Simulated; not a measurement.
# F6NaBiK2, r2SCAN with spin-orbit coupling: a self-consistent calculation at fixed positions

Program: an electronic-structure code (development build), plane waves with its own PAW datasets. The cell is a known structure type with other elements put in, then strained and with its atoms displaced. It was generated, and needn't be a real material.

## Input

Lengths are in Å, energies in eV and positions fractional. Keys for the starting density, mixing and convergence are left out.

```yaml
crystal:
  lattice:
    - [-0.027153, 4.734701, 4.483085]
    - [4.384653, 0.149567, 4.306365]
    - [4.447057, 4.620385, 0.087163]
  atoms:
    - { symbol: F, position: [0.755595, 0.243057, 0.264558] }
    - { symbol: F, position: [0.2212, 0.795345, 0.220829] }
    - { symbol: F, position: [0.263896, 0.751539, 0.756054] }
    - { symbol: F, position: [0.761064, 0.217788, 0.768323] }
    - { symbol: F, position: [0.235959, 0.273959, 0.716769] }
    - { symbol: F, position: [0.730112, 0.81986, 0.287222] }
    - { symbol: Na, position: [0.509949, 0.491328, 0.513815] }
    - { symbol: Bi, position: [0.96584, 0.967786, 0.012029] }
    - { symbol: K, position: [0.246665, 0.207322, 0.259551] }
    - { symbol: K, position: [0.798456, 0.765127, 0.708045] }
kpoints:
  mp_grid: { grid: [4, 4, 4], shift: [0.0, 0.0, 0.0] }
magnetization:
  noncollinear: true
  spin_orbit: true
scf:
  occupations: { method: fermi_dirac, width: 0.0264 }
hamiltonian:
  pseudopotentials: { kind: paw_fr }
  xc: r2scan
basis:
  ecutwfc: 500
```

## Result

- Free energy: -21815.3106 eV per cell, -2181.5311 eV per atom (its zero depends on the PAW datasets)
- Energy extrapolated to zero smearing: -21815.3106 eV per cell
- Valence electrons: 84
- k-points at the start of the run: 36
- Spin: spinor wavefunctions, with every site's spin moment under 0.01 μB

Electrons near each atom are the smooth valence density's integral over a sphere (radii in Å: F 0.96, Na 1.40, Bi 1.40, K 1.40). The spheres may overlap, only waves up to 11 Å⁻¹ are summed, and the values aren't ionic charges.

| Atom | Electrons |
|---|---|
| F 1 | 6.71 |
| F 2 | 6.73 |
| F 3 | 6.75 |
| F 4 | 6.77 |
| F 5 | 6.70 |
| F 6 | 6.93 |
| Na 7 | 8.44 |
| Bi 8 | 13.39 |
| K 9 | 7.79 |
| K 10 | 7.80 |

Long-wave Fourier components of the smooth valence density, as its integral over the cell times exp(-iG·r), in electrons:

| h k l | d, Å | Re | Im |
|---|---|---|---|
| 1 0 0 | 5.269 | 6.76 | 2.44 |
| 1 1 1 | 5.222 | 5.62 | 3.23 |
| 0 0 1 | 5.093 | -0.03 | -0.10 |
| 0 1 0 | 4.997 | 11.1 | 1.16 |
| 1 0 1 | 4.596 | 18.0 | -0.64 |
| 0 1 1 | 4.429 | 16.5 | -4.42 |
| 1 1 0 | 4.345 | 18.0 | 6.78 |
| 2 1 1 | 3.255 | 13.3 | 0.23 |
| 1 1 2 | 3.203 | 12.2 | 1.62 |
| 1 -1 0 | 3.175 | 13.8 | 1.16 |
| 1 0 -1 | 3.134 | 13.3 | -1.07 |
| 1 2 1 | 3.070 | 14.2 | 11.0 |
| 0 1 -1 | 3.068 | 14.2 | 7.80 |
| 2 1 2 | 2.796 | 4.55 | 3.89 |

This state isn't known to be the ground state.
